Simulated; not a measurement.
# ZrCr2O6, PBEsol: a self-consistent calculation at fixed positions

Program: an electronic-structure code (development build), plane waves with its own PAW datasets. The cell is a known structure type with other elements put in, at an estimated volume. It was generated, and needn't be a real material.

## Input

Lengths are in Å, energies in eV and positions fractional. Keys for the starting density, mixing and convergence are left out.

```yaml
crystal:
  lattice:
    - [4.932015, 0.0, 0.0]
    - [-2.466007, 4.271253, 0.0]
    - [0.0, 0.0, 4.568291]
  atoms:
    - { symbol: Zr, position: [0.0, 0.0, 0.0] }
    - { symbol: Cr, position: [0.3333, 0.6667, 0.5] }
    - { symbol: Cr, position: [0.6667, 0.3333, 0.5] }
    - { symbol: O, position: [0.341, 0.0, 0.2664] }
    - { symbol: O, position: [0.0, 0.341, 0.2664] }
    - { symbol: O, position: [0.659, 0.659, 0.2664] }
    - { symbol: O, position: [0.0, 0.659, 0.7336] }
    - { symbol: O, position: [0.659, 0.0, 0.7336] }
    - { symbol: O, position: [0.341, 0.341, 0.7336] }
kpoints:
  mp_grid: { grid: [4, 4, 4], shift: [0.0, 0.0, 0.0] }
magnetization:
  spin_polarized: false
scf:
  occupations: { method: fermi_dirac }
  lower_state_search: "off"
hamiltonian:
  pseudopotentials: { kind: paw }
  xc: pbesol
basis:
  ecutwfc: 420
```

## Result

- Free energy: -14197.0499 eV per cell, -1577.4500 eV per atom (its zero depends on the PAW datasets)
- Energy extrapolated to zero smearing: -14196.8819 eV per cell
- Valence electrons: 76
- k-points at the start of the run: 24
- Spin: not polarised

Electrons near each atom are the smooth valence density's integral over a sphere (radii in Å: Zr 1.40, Cr 1.40, O 0.95). The spheres may overlap, only waves up to 11 Å⁻¹ are summed, and the values aren't ionic charges.

| Atom | Electrons |
|---|---|
| Zr 1 | 10.45 |
| Cr 2 | 14.41 |
| Cr 3 | 14.41 |
| O 4 | 5.70 |
| O 5 | 5.70 |
| O 6 | 5.70 |
| O 7 | 5.70 |
| O 8 | 5.70 |
| O 9 | 5.70 |

Long-wave Fourier components of the smooth valence density, as its integral over the cell times exp(-iG·r), in electrons:

| h k l | d, Å | Re | Im |
|---|---|---|---|
| 0 0 1 | 4.568 | -17.5 | 0.00 |
| 0 1 0 | 4.271 | -3.91 | 0.00 |
| 1 0 0 | 4.271 | -3.91 | 0.00 |
| 1 -1 0 | 4.271 | -3.93 | 0.00 |
| 0 1 1 | 3.120 | 15.5 | 0.00 |
| 0 1 -1 | 3.120 | 15.5 | 0.00 |
| 1 0 1 | 3.120 | 15.5 | 0.00 |
| 1 0 -1 | 3.120 | 15.5 | 0.00 |
| 1 -1 1 | 3.120 | 15.5 | 0.00 |
| 1 -1 -1 | 3.120 | 15.5 | 0.00 |
| 1 1 0 | 2.466 | 9.13 | 0.00 |
| 1 -2 0 | 2.466 | 9.13 | 0.00 |
| 2 -1 0 | 2.466 | 9.13 | 0.00 |
| 0 0 2 | 2.284 | -1.75 | 0.00 |

This state isn't known to be the ground state.
